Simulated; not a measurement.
# Ca2W2O8, r2SCAN: a self-consistent calculation at fixed positions

Program: an electronic-structure code (development build), plane waves with its own PAW datasets. The cell matches entry 7219229 of the Crystallography Open Database, at 1.025 times its volume per atom.

## Input

Lengths are in Å, energies in eV and positions fractional. Keys for the starting density, mixing and convergence are left out.

```yaml
crystal:
  lattice:
    - [-2.64396943, 2.64396943, 5.737456]
    - [2.64396943, -2.64396943, 5.737456]
    - [2.64396943, 2.64396943, -5.737456]
  atoms:
    - { symbol: Ca, position: [0.875, 0.625, 0.25] }
    - { symbol: Ca, position: [0.125, 0.375, 0.75] }
    - { symbol: W, position: [0.375, 0.125, 0.25] }
    - { symbol: W, position: [0.625, 0.875, 0.75] }
    - { symbol: O, position: [0.21999, 0.36066, 0.16337] }
    - { symbol: O, position: [0.86066, 0.19729, 0.14067] }
    - { symbol: O, position: [0.69729, 0.05662, 0.33663] }
    - { symbol: O, position: [0.55662, 0.71999, 0.35933] }
    - { symbol: O, position: [0.78001, 0.63934, 0.83663] }
    - { symbol: O, position: [0.13934, 0.80271, 0.85933] }
    - { symbol: O, position: [0.30271, 0.94338, 0.66337] }
    - { symbol: O, position: [0.44338, 0.28001, 0.64067] }
kpoints:
  mp_grid: { grid: [4, 4, 5], shift: [0.5, 0.5, 0.0] }
magnetization:
  spin_polarized: false
scf:
  occupations: { method: fermi_dirac }
  lower_state_search: "off"
hamiltonian:
  pseudopotentials: { kind: paw }
  xc: r2scan
basis:
  ecutwfc: 500
```

## Result

- Free energy: -29000.2444 eV per cell, -2416.6870 eV per atom (its zero depends on the PAW datasets)
- Energy extrapolated to zero smearing: -29000.2444 eV per cell
- Valence electrons: 96
- k-points at the start of the run: 40
- Spin: not polarised

Electrons near each atom are the smooth valence density's integral over a sphere (radii in Å: Ca 1.40, W 1.40, O 0.95). The spheres may overlap, only waves up to 11 Å⁻¹ are summed, and the values aren't ionic charges.

| Atom | Electrons |
|---|---|
| Ca 1 | 8.39 |
| Ca 2 | 8.39 |
| W 3 | 14.07 |
| W 4 | 14.07 |
| O 5 | 5.82 |
| O 6 | 5.82 |
| O 7 | 5.82 |
| O 8 | 5.82 |
| O 9 | 5.82 |
| O 10 | 5.82 |
| O 11 | 5.82 |
| O 12 | 5.82 |

Long-wave Fourier components of the smooth valence density, as its integral over the cell times exp(-iG·r), in electrons:

| h k l | d, Å | Re | Im |
|---|---|---|---|
| 0 1 0 | 4.803 | 8.61 | 0.00 |
| 0 1 -1 | 4.803 | 8.61 | 0.00 |
| 1 0 0 | 4.803 | -8.61 | 0.00 |
| 1 0 -1 | 4.803 | 8.61 | 0.00 |
| 0 2 -1 | 3.133 | 27.2 | 0.00 |
| 1 1 0 | 3.133 | -27.2 | 0.00 |
| 1 1 -2 | 3.133 | 27.2 | 0.00 |
| 2 0 -1 | 3.133 | -27.2 | 0.00 |
| 1 2 -1 | 3.099 | -8.88 | 0.00 |
| 1 2 -2 | 3.099 | 8.88 | 0.00 |
| 2 1 -1 | 3.099 | -8.88 | 0.00 |
| 2 1 -2 | 3.099 | -8.88 | 0.00 |
| 2 2 -2 | 2.869 | -6.68 | 0.00 |
| 1 -1 1 | 2.644 | -0.56 | 0.00 |

This state isn't known to be the ground state.
